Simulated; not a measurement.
# Tb2Ge4Co4, r2SCAN +U: a self-consistent calculation at fixed positions

Program: an electronic-structure code (development build), plane waves with its own PAW datasets. The cell matches entry 1006162 of the Crystallography Open Database, at 1.019 times its volume per atom.

## Input

Lengths are in Å, energies in eV and positions fractional. Keys for the starting density, mixing and convergence are left out.

```yaml
crystal:
  lattice:
    - [0.0, 0.0, 10.16984089]
    - [-4.0045321, 4.0045321, 0.0]
    - [2.00226605, 2.00226605, -5.08492044]
  atoms:
    - { symbol: Tb, position: [0.0, 0.0, 0.0], spin: 4.2 }
    - { symbol: Tb, position: [0.5, 0.5, 0.0], spin: -4.2 }
    - { symbol: Ge, position: [0.3725, 0.0, 0.0] }
    - { symbol: Ge, position: [0.8725, 0.5, 0.0] }
    - { symbol: Ge, position: [0.1275, 0.5, 0.0] }
    - { symbol: Ge, position: [0.6275, 0.0, 0.0] }
    - { symbol: Co, position: [0.0, 0.75, 0.5], spin: 2.1 }
    - { symbol: Co, position: [0.5, 0.25, 0.5], spin: -2.1 }
    - { symbol: Co, position: [0.0, 0.25, 0.5], spin: 2.1 }
    - { symbol: Co, position: [0.5, 0.75, 0.5], spin: -2.1 }
  symmetry: { detect: false, time_reversal: true }
kpoints:
  mp_grid: { grid: [4, 3, 6], shift: [0.0, 0.0, 0.0] }
magnetization:
  spin_polarized: true
scf:
  occupations: { method: methfessel_paxton, width: 0.0243 }
hamiltonian:
  pseudopotentials: { kind: paw }
  xc: r2scan
  hubbard:
    projectors: all-electron-ortho-atomic
    sites:
      - { species: Co, l: d, u_eff: 1.35 }
      - { species: Tb, l: f, u_eff: 2.86 }
basis:
  ecutwfc: 500
```

## Result

- Free energy: -57653.5261 eV per cell, -5765.3526 eV per atom (its zero depends on the PAW datasets)
- Energy extrapolated to zero smearing: -57653.5260 eV per cell
- Valence electrons: 162
- k-points at the start of the run: 38
- Spin: collinear
- Total spin moment of the cell: about 0.0 μB

Electrons near each atom are the smooth valence density's integral over a sphere (radii in Å: Tb 1.40, Ge 1.40, Co 1.39). The spheres may overlap, only waves up to 11 Å⁻¹ are summed, and the values aren't ionic charges. The spin moments are the program's own, from other spheres that don't overlap.

| Atom | Electrons | Spin moment, μB |
|---|---|---|
| Tb 1 | 16.68 | 6.09 |
| Tb 2 | 16.68 | -6.09 |
| Ge 3 | 13.42 | 0.00 |
| Ge 4 | 13.42 | 0.00 |
| Ge 5 | 13.42 | 0.00 |
| Ge 6 | 13.42 | 0.00 |
| Co 7 | 16.80 | 1.58 |
| Co 8 | 16.80 | -1.58 |
| Co 9 | 16.80 | 1.58 |
| Co 10 | 16.80 | -1.58 |

Long-wave Fourier components of the smooth valence density, as its integral over the cell times exp(-iG·r), in electrons:

| h k l | d, Å | Re | Im |
|---|---|---|---|
| 2 0 -1 | 5.085 | -31.4 | 0.00 |
| 1 1 0 | 3.726 | -3.60 | 0.00 |
| 1 -1 0 | 3.726 | -3.60 | 0.00 |
| 1 1 -1 | 3.726 | -3.61 | 0.00 |
| 1 -1 -1 | 3.726 | -3.61 | 0.00 |
| 0 0 1 | 2.832 | 10.3 | 0.00 |
| 0 2 0 | 2.832 | 10.3 | 0.00 |
| 3 1 -1 | 2.587 | 46.4 | 0.00 |
| 3 -1 -1 | 2.587 | 46.4 | 0.00 |
| 3 1 -2 | 2.587 | 46.4 | 0.00 |
| 3 -1 -2 | 2.587 | 46.4 | 0.00 |
| 4 0 -2 | 2.542 | 30.4 | 0.00 |
| 2 0 0 | 2.474 | 63.2 | 0.00 |
| 2 2 -1 | 2.474 | 63.2 | 0.00 |

This state isn't known to be the ground state. An open f shell has many self-consistent states, and a run often ends in a higher one.
